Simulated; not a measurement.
# TlC2, revPBE: a self-consistent calculation at fixed positions

Program: an electronic-structure code (development build), plane waves with its own PAW datasets. The cell is a crystal's, with a point defect. It was generated, and needn't be a real material.

## Input

Lengths are in Å, energies in eV and positions fractional. Keys for the starting density, mixing and convergence are left out.

```yaml
crystal:
  lattice:
    - [4.033279, 0.057789, -4.02419]
    - [-0.010685, 4.115265, -0.068474]
    - [4.004309, -0.079159, 3.995221]
  atoms:
    - { symbol: Tl, position: [0.029788, 0.035063, 0.035815] }
    - { symbol: C, position: [0.030717, 0.526072, 0.522961] }
    - { symbol: C, position: [0.493615, 0.475037, 0.983287] }
kpoints:
  mp_grid: { grid: [3, 5, 3], shift: [0.0, 0.5, 0.5] }
magnetization:
  spin_polarized: false
scf:
  occupations: { method: fermi_dirac }
  lower_state_search: "off"
hamiltonian:
  pseudopotentials: { kind: paw }
  xc: revpbe
basis:
  ecutwfc: 420
```

## Result

- Free energy: -11944.2752 eV per cell, -3981.4251 eV per atom (its zero depends on the PAW datasets)
- Energy extrapolated to zero smearing: -11944.1558 eV per cell
- Valence electrons: 21
- k-points at the start of the run: 23
- Spin: not polarised

Electrons near each atom are the smooth valence density's integral over a sphere (radii in Å: Tl 1.40, C 1.06). The spheres may overlap, only waves up to 11 Å⁻¹ are summed, and the values aren't ionic charges.

| Atom | Electrons |
|---|---|
| Tl 1 | 11.06 |
| C 2 | 2.89 |
| C 3 | 2.89 |

Long-wave Fourier components of the smooth valence density, as its integral over the cell times exp(-iG·r), in electrons:

| h k l | d, Å | Re | Im |
|---|---|---|---|
| 1 0 0 | 5.697 | 10.3 | -2.75 |
| 0 0 1 | 5.655 | 10.2 | -1.48 |
| 0 1 0 | 4.114 | 3.08 | -1.93 |
| 1 0 1 | 4.019 | 2.68 | -3.02 |
| 1 0 -1 | 4.008 | 3.22 | 0.65 |
| 0 1 -1 | 3.371 | 7.69 | -0.14 |
| 1 1 0 | 3.367 | 7.14 | -1.72 |
| 1 -1 0 | 3.304 | 7.52 | 0.07 |
| 0 1 1 | 3.284 | 6.72 | -4.56 |
| 1 1 -1 | 2.920 | 10.6 | -1.44 |
| 1 -1 1 | 2.882 | 10.5 | -1.63 |
| 1 1 1 | 2.867 | 8.92 | -4.24 |
| 2 0 0 | 2.848 | 9.87 | -3.00 |
| 0 0 2 | 2.828 | 9.60 | -2.94 |

This state isn't known to be the ground state.
